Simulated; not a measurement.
# Co5Gd, PBE: a self-consistent calculation at fixed positions

Program: an electronic-structure code (development build), plane waves with its own PAW datasets. The cell is strained, with displaced atoms. It was generated, and needn't be a real material.

## Input

Lengths are in Å, energies in eV and positions fractional. Keys for the starting density, mixing and convergence are left out.

```yaml
crystal:
  lattice:
    - [4.92368, 0.017289, -0.003485]
    - [-2.446867, 4.262241, 0.011215]
    - [-0.002802, 0.008797, 3.987515]
  atoms:
    - { symbol: Co, position: [0.513126, 0.022271, 0.471681] }
    - { symbol: Co, position: [0.504092, 0.525088, 0.513832] }
    - { symbol: Co, position: [0.987794, 0.489984, 0.507577] }
    - { symbol: Co, position: [0.304089, 0.62768, 0.076242] }
    - { symbol: Co, position: [0.686123, 0.325677, 0.027453] }
    - { symbol: Gd, position: [0.023005, 0.93277, 0.03333] }
kpoints:
  mp_grid: { grid: [4, 4, 5], shift: [0.5, 0.5, 0.0] }
magnetization:
  spin_polarized: false
scf:
  occupations: { method: fermi_dirac }
  lower_state_search: "off"
hamiltonian:
  pseudopotentials: { kind: paw }
  xc: pbe
basis:
  ecutwfc: 420
```

## Result

- Free energy: -34954.8144 eV per cell, -5825.8024 eV per atom (its zero depends on the PAW datasets)
- Energy extrapolated to zero smearing: -34954.2802 eV per cell
- Valence electrons: 103
- k-points at the start of the run: 40
- Spin: not polarised

Electrons near each atom are the smooth valence density's integral over a sphere (radii in Å: Co 1.39, Gd 1.40). The spheres may overlap, only waves up to 11 Å⁻¹ are summed, and the values aren't ionic charges.

| Atom | Electrons |
|---|---|
| Co 1 | 16.97 |
| Co 2 | 16.91 |
| Co 3 | 17.08 |
| Co 4 | 17.08 |
| Co 5 | 17.01 |
| Gd 6 | 16.04 |

Long-wave Fourier components of the smooth valence density, as its integral over the cell times exp(-iG·r), in electrons:

| h k l | d, Å | Re | Im |
|---|---|---|---|
| 1 0 0 | 4.279 | -11.7 | 0.43 |
| 0 1 0 | 4.271 | -18.9 | 2.40 |
| 1 -1 0 | 4.253 | -19.0 | -4.53 |
| 0 0 1 | 3.987 | -3.07 | -12.3 |
| 0 1 1 | 2.921 | 11.1 | 0.92 |
| 1 0 1 | 2.918 | 10.0 | -0.50 |
| 1 0 -1 | 2.916 | 17.3 | -5.19 |
| 1 -1 -1 | 2.914 | 5.96 | -10.5 |
| 0 1 -1 | 2.908 | 5.68 | 2.51 |
| 1 -1 1 | 2.904 | 10.1 | -0.88 |
| 1 1 0 | 2.472 | 18.6 | 5.09 |
| 2 -1 0 | 2.462 | 17.2 | -9.98 |
| 1 -2 0 | 2.457 | 15.7 | -18.9 |
| 2 0 0 | 2.139 | 22.0 | -3.58 |

This state isn't known to be the ground state.
